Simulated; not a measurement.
# Sr2Cu3Au2O4, a composed functional: a self-consistent calculation at fixed positions

Program: an electronic-structure code (development build), plane waves with its own PAW datasets. The cell is a known structure type with other elements put in, at an estimated volume. It was generated, and needn't be a real material.

## Input

Lengths are in Å, energies in eV and positions fractional. Keys for the starting density, mixing and convergence are left out.

```yaml
crystal:
  lattice:
    - [0.0, 5.270004, 0.0]
    - [5.270004, 0.0, 0.0]
    - [2.635002, 2.635002, -6.074206]
  atoms:
    - { symbol: Sr, position: [0.362, 0.362, 0.276] }
    - { symbol: Sr, position: [0.638, 0.638, 0.724] }
    - { symbol: Cu, position: [0.5, 0.0, 0.0] }
    - { symbol: Cu, position: [0.0, 0.5, 0.0] }
    - { symbol: Cu, position: [0.0, 0.0, 0.0] }
    - { symbol: Au, position: [0.75, 0.25, 0.5] }
    - { symbol: Au, position: [0.25, 0.75, 0.5] }
    - { symbol: O, position: [0.25, 0.25, 0.0] }
    - { symbol: O, position: [0.25, 0.75, 0.0] }
    - { symbol: O, position: [0.75, 0.75, 0.0] }
    - { symbol: O, position: [0.75, 0.25, 0.0] }
kpoints:
  mp_grid: { grid: [4, 4, 3], shift: [0.0, 0.0, 0.0] }
magnetization:
  spin_polarized: false
scf:
  occupations: { method: fermi_dirac }
  lower_state_search: "off"
hamiltonian:
  pseudopotentials: { kind: paw }
  xc: { exchange: r2scan, correlation: pbesol }
basis:
  ecutwfc: 500
```

## Result

- Free energy: -55666.6999 eV per cell, -5060.6091 eV per atom (its zero depends on the PAW datasets)
- Energy extrapolated to zero smearing: -55666.6301 eV per cell
- Valence electrons: 139
- k-points at the start of the run: 17
- Spin: not polarised

Electrons near each atom are the smooth valence density's integral over a sphere (radii in Å: Sr 1.40, Cu 1.40, Au 1.40, O 0.95). The spheres may overlap, only waves up to 11 Å⁻¹ are summed, and the values aren't ionic charges.

| Atom | Electrons |
|---|---|
| Sr 1 | 8.21 |
| Sr 2 | 8.21 |
| Cu 3 | 19.81 |
| Cu 4 | 19.81 |
| Cu 5 | 19.74 |
| Au 6 | 17.98 |
| Au 7 | 17.98 |
| O 8 | 5.82 |
| O 9 | 5.82 |
| O 10 | 5.82 |
| O 11 | 5.82 |

Long-wave Fourier components of the smooth valence density, as its integral over the cell times exp(-iG·r), in electrons:

| h k l | d, Å | Re | Im |
|---|---|---|---|
| 0 0 1 | 6.074 | 39.1 | 0.00 |
| 0 1 0 | 4.835 | 7.68 | 0.00 |
| 0 1 1 | 4.835 | 7.68 | 0.00 |
| 1 0 0 | 4.835 | 7.68 | 0.00 |
| 1 0 1 | 4.835 | 7.68 | 0.00 |
| 1 1 1 | 3.727 | -31.9 | 0.00 |
| 1 -1 0 | 3.727 | -31.9 | 0.00 |
| 0 1 2 | 3.211 | 23.5 | 0.00 |
| 0 1 -1 | 3.211 | 23.5 | 0.00 |
| 1 0 2 | 3.211 | 23.5 | 0.00 |
| 1 0 -1 | 3.211 | 23.5 | 0.00 |
| 1 1 0 | 3.176 | 8.36 | 0.00 |
| 1 1 2 | 3.176 | 8.36 | 0.00 |
| 1 -1 1 | 3.176 | 8.36 | 0.00 |

This state isn't known to be the ground state.
